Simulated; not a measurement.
# TiNaF2, PBE +U: a self-consistent calculation at fixed positions

Program: an electronic-structure code (development build), plane waves with its own PAW datasets. The cell is a known structure type with other elements put in, then strained and with its atoms displaced. It was generated, and needn't be a real material.

## Input

Lengths are in Å, energies in eV and positions fractional. Keys for the starting density, mixing and convergence are left out.

```yaml
crystal:
  lattice:
    - [1.552988, 2.637066, -0.001069]
    - [-1.558423, 2.640204, 0.006946]
    - [-1.572461, 0.887821, 6.19572]
  atoms:
    - { symbol: Ti, position: [0.001799, 0.997599, 0.003032] }
    - { symbol: Na, position: [0.478279, 0.987283, 0.516472] }
    - { symbol: F, position: [0.23116, 0.457423, 0.812152] }
    - { symbol: F, position: [0.729578, 0.572444, 0.183785] }
kpoints:
  mp_grid: { grid: [7, 7, 3], shift: [0.5, 0.0, 0.0] }
magnetization:
  spin_polarized: true
scf:
  occupations: { method: gaussian, width: 0.0417 }
hamiltonian:
  pseudopotentials: { kind: paw }
  xc: pbe
  hubbard:
    projectors: all-electron-ortho-atomic
    sites: [{ species: Ti, l: d, u_eff: 6.34 }]
basis:
  ecutwfc: 420
```

## Result

- Free energy: -5601.5673 eV per cell, -1400.3918 eV per atom (its zero depends on the PAW datasets)
- Energy extrapolated to zero smearing: -5601.5671 eV per cell
- Valence electrons: 35
- k-points at the start of the run: 74
- Spin: collinear
- Total spin moment of the cell: about 2.1 μB

Electrons near each atom are the smooth valence density's integral over a sphere (radii in Å: Ti 1.40, Na 1.40, F 0.96). The spheres may overlap, only waves up to 11 Å⁻¹ are summed, and the values aren't ionic charges. The spin moments are the program's own, from other spheres that don't overlap.

| Atom | Electrons | Spin moment, μB |
|---|---|---|
| Ti 1 | 11.20 | 1.34 |
| Na 2 | 8.41 | 0.00 |
| F 3 | 6.79 | 0.03 |
| F 4 | 6.79 | 0.03 |

Eigenvalues of the Hubbard occupation matrices (spin up; spin down):

- Ti 1 3d: 0.04 0.09 0.12 0.99 0.99; 0.03 0.03 0.04 0.08 0.10

Long-wave Fourier components of the smooth valence density, as its integral over the cell times exp(-iG·r), in electrons:

| h k l | d, Å | Re | Im |
|---|---|---|---|
| 0 0 1 | 6.191 | 7.34 | 0.70 |
| 0 0 2 | 3.095 | 6.57 | -1.87 |
| 0 1 1 | 2.657 | -0.12 | 0.17 |
| 1 0 0 | 2.649 | 0.30 | -0.93 |
| 1 1 0 | 2.612 | -3.07 | -1.42 |
| 1 0 -1 | 2.575 | 3.31 | 0.50 |
| 0 1 0 | 2.573 | 3.32 | 1.47 |
| 1 1 1 | 2.540 | 2.64 | 0.17 |
| 0 1 2 | 2.328 | 20.0 | -1.44 |
| 1 0 1 | 2.316 | 20.0 | 1.17 |
| 1 1 -1 | 2.292 | 17.9 | 2.07 |
| 1 0 -2 | 2.176 | -6.01 | -2.37 |
| 0 1 -1 | 2.169 | -6.00 | -0.19 |
| 1 1 2 | 2.153 | -3.83 | -0.45 |

This state isn't known to be the ground state.
